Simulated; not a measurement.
# Ge2Fe2Dy, PBE: a self-consistent calculation at fixed positions

Program: an electronic-structure code (development build), plane waves with its own PAW datasets. The cell is strained, with displaced atoms. It was generated, and needn't be a real material.

## Input

Lengths are in Å, energies in eV and positions fractional. Keys for the starting density, mixing and convergence are left out.

```yaml
crystal:
  lattice:
    - [-0.016023, 3.981744, 0.061272]
    - [3.988357, -0.016023, -0.016418]
    - [2.007845, 1.901963, -5.206975]
  atoms:
    - { symbol: Ge, position: [0.350699, 0.341112, 0.305742] }
    - { symbol: Ge, position: [0.582649, 0.684025, 0.737088] }
    - { symbol: Fe, position: [0.81714, 0.231134, 0.525146] }
    - { symbol: Fe, position: [0.299297, 0.763403, 0.488581] }
    - { symbol: Dy, position: [0.975483, 0.968872, 0.034661] }
kpoints:
  mp_grid: { grid: [5, 5, 4], shift: [0.0, 0.5, 0.0] }
magnetization:
  spin_polarized: false
scf:
  occupations: { method: fermi_dirac }
  lower_state_search: "off"
hamiltonian:
  pseudopotentials: { kind: paw }
  xc: pbe
basis:
  ecutwfc: 420
```

## Result

- Free energy: -28152.9976 eV per cell, -5630.5995 eV per atom (its zero depends on the PAW datasets)
- Energy extrapolated to zero smearing: -28152.5500 eV per cell
- Valence electrons: 80
- k-points at the start of the run: 51
- Spin: not polarised

Electrons near each atom are the smooth valence density's integral over a sphere (radii in Å: Ge 1.40, Fe 1.40, Dy 1.40). The spheres may overlap, only waves up to 11 Å⁻¹ are summed, and the values aren't ionic charges.

| Atom | Electrons |
|---|---|
| Ge 1 | 13.74 |
| Ge 2 | 13.58 |
| Fe 3 | 16.27 |
| Fe 4 | 16.37 |
| Dy 5 | 17.90 |

Long-wave Fourier components of the smooth valence density, as its integral over the cell times exp(-iG·r), in electrons:

| h k l | d, Å | Re | Im |
|---|---|---|---|
| 0 0 1 | 5.227 | -17.1 | -1.70 |
| 1 0 0 | 3.759 | -0.12 | -1.65 |
| 0 1 1 | 3.736 | -1.20 | 3.16 |
| 0 1 0 | 3.716 | 6.64 | 3.68 |
| 1 0 1 | 3.682 | -0.14 | 0.04 |
| 1 -1 0 | 2.828 | 8.67 | 12.8 |
| 1 1 1 | 2.806 | 10.2 | 9.99 |
| 1 0 -1 | 2.663 | 25.7 | 8.73 |
| 0 1 2 | 2.635 | 21.9 | -7.41 |
| 0 1 -1 | 2.614 | 23.0 | 5.24 |
| 0 0 2 | 2.614 | 15.0 | -2.21 |
| 1 0 2 | 2.583 | 32.9 | -6.70 |
| 1 -1 -1 | 2.517 | 32.2 | -4.01 |
| 1 1 0 | 2.489 | 25.2 | -3.74 |

This state isn't known to be the ground state.
